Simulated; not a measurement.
# TiFe7, r2SCAN: a self-consistent calculation at fixed positions

Program: an electronic-structure code (development build), plane waves with its own PAW datasets. The system is an isolated atom, molecule or cluster in a periodic box.

## Input

Lengths are in Å, energies in eV and positions fractional. Keys for the starting density, mixing and convergence are left out.

```yaml
crystal:
  lattice:
    - [11.865367, 0.0, 0.0]
    - [0.0, 11.865367, 0.0]
    - [0.0, 0.0, 11.865367]
  atoms:
    - { symbol: Ti, position: [0.5, 0.5, 0.5] }
    - { symbol: Fe, position: [0.382280877, 0.382280877, 0.617719123] }
    - { symbol: Fe, position: [0.617719123, 0.382280877, 0.382280877] }
    - { symbol: Fe, position: [0.617719123, 0.382280877, 0.617719123] }
    - { symbol: Fe, position: [0.382280877, 0.382280877, 0.382280877] }
    - { symbol: Fe, position: [0.382280877, 0.617719123, 0.617719123] }
    - { symbol: Fe, position: [0.617719123, 0.617719123, 0.382280877] }
    - { symbol: Fe, position: [0.617719123, 0.617719123, 0.617719123] }
kpoints:
  mp_grid: { grid: [1, 1, 1], shift: [0.0, 0.0, 0.0] }
magnetization:
  spin_polarized: false
scf:
  occupations: { method: fermi_dirac }
  lower_state_search: "off"
hamiltonian:
  pseudopotentials: { kind: paw }
  xc: r2scan
basis:
  ecutwfc: 500
```

## Result

- Free energy: -33869.4562 eV per cell, -4233.6820 eV per atom (its zero depends on the PAW datasets)
- Energy extrapolated to zero smearing: -33868.9770 eV per cell
- Valence electrons: 124
- k-points at the start of the run: 1
- Spin: not polarised

Electrons near each atom are the smooth valence density's integral over a sphere (radii in Å: Ti 1.40, Fe 1.40). The spheres may overlap, only waves up to 11 Å⁻¹ are summed, and the values aren't ionic charges.

| Atom | Electrons |
|---|---|
| Ti 1 | 11.27 |
| Fe 2 | 15.14 |
| Fe 3 | 15.14 |
| Fe 4 | 15.15 |
| Fe 5 | 15.11 |
| Fe 6 | 15.11 |
| Fe 7 | 15.11 |
| Fe 8 | 15.14 |

Long-wave Fourier components of the smooth valence density, as its integral over the cell times exp(-iG·r), in electrons:

| h k l | d, Å | Re | Im |
|---|---|---|---|
| 0 0 1 | 11.865 | -92.3 | 10.5 |
| 0 1 0 | 11.865 | -92.3 | -10.5 |
| 1 0 0 | 11.865 | -92.3 | 10.5 |
| 0 1 1 | 8.390 | 62.5 | 0.00 |
| 0 1 -1 | 8.390 | 76.3 | 15.2 |
| 1 0 1 | 8.390 | 76.3 | -15.2 |
| 1 0 -1 | 8.390 | 62.5 | 0.00 |
| 1 1 0 | 8.390 | 62.5 | 0.00 |
| 1 -1 0 | 8.390 | 76.3 | -15.2 |
| 1 1 1 | 6.851 | -47.8 | 10.0 |
| 1 1 -1 | 6.851 | -47.8 | -10.0 |
| 1 -1 1 | 6.851 | -67.9 | 12.1 |
| 1 -1 -1 | 6.851 | -47.8 | 10.0 |
| 0 0 2 | 5.933 | 20.3 | -14.4 |

This state isn't known to be the ground state.
